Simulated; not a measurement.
# Co5Dy, PBE: a self-consistent calculation at fixed positions

Program: an electronic-structure code (development build), plane waves with its own PAW datasets. The cell is a known structure type with other elements put in, at an estimated volume. It was generated, and needn't be a real material.

## Input

Lengths are in Å, energies in eV and positions fractional. Keys for the starting density, mixing and convergence are left out.

```yaml
crystal:
  lattice:
    - [4.882308, 0.0, 0.0]
    - [-2.441154, 4.228205, 0.0]
    - [0.0, 0.0, 3.979848]
  atoms:
    - { symbol: Co, position: [0.5, 0.0, 0.5] }
    - { symbol: Co, position: [0.5, 0.5, 0.5] }
    - { symbol: Co, position: [0.0, 0.5, 0.5] }
    - { symbol: Dy, position: [0.0, 0.0, 0.0] }
    - { symbol: Co, position: [0.3333, 0.6667, 0.0] }
    - { symbol: Co, position: [0.6666, 0.3333, 0.0] }
kpoints:
  mp_grid: { grid: [4, 4, 5], shift: [0.0, 0.0, 0.5] }
magnetization:
  spin_polarized: false
scf:
  occupations: { method: fermi_dirac }
  lower_state_search: "off"
hamiltonian:
  pseudopotentials: { kind: paw }
  xc: pbe
basis:
  ecutwfc: 420
```

## Result

- Free energy: -36232.3395 eV per cell, -6038.7232 eV per atom (its zero depends on the PAW datasets)
- Energy extrapolated to zero smearing: -36231.7960 eV per cell
- Valence electrons: 105
- k-points at the start of the run: 21
- Spin: not polarised

Electrons near each atom are the smooth valence density's integral over a sphere (radii in Å: Co 1.39, Dy 1.40). The spheres may overlap, only waves up to 11 Å⁻¹ are summed, and the values aren't ionic charges.

| Atom | Electrons |
|---|---|
| Co 1 | 16.95 |
| Co 2 | 16.95 |
| Co 3 | 16.95 |
| Dy 4 | 18.00 |
| Co 5 | 16.92 |
| Co 6 | 16.92 |

Long-wave Fourier components of the smooth valence density, as its integral over the cell times exp(-iG·r), in electrons:

| h k l | d, Å | Re | Im |
|---|---|---|---|
| 0 1 0 | 4.228 | -13.5 | 0.00 |
| 1 0 0 | 4.228 | -13.5 | 0.00 |
| 1 -1 0 | 4.228 | -13.5 | 0.00 |
| 0 0 1 | 3.980 | 0.85 | 0.00 |
| 0 1 1 | 2.898 | 12.3 | 0.00 |
| 0 1 -1 | 2.898 | 12.3 | 0.00 |
| 1 0 1 | 2.898 | 12.3 | 0.00 |
| 1 0 -1 | 2.898 | 12.3 | 0.00 |
| 1 -1 1 | 2.898 | 12.3 | 0.00 |
| 1 -1 -1 | 2.898 | 12.3 | 0.00 |
| 1 1 0 | 2.441 | 21.7 | 0.01 |
| 1 -2 0 | 2.441 | 21.7 | 0.01 |
| 2 -1 0 | 2.441 | 21.7 | 0.01 |
| 0 2 0 | 2.114 | 29.1 | 0.00 |

This state isn't known to be the ground state.
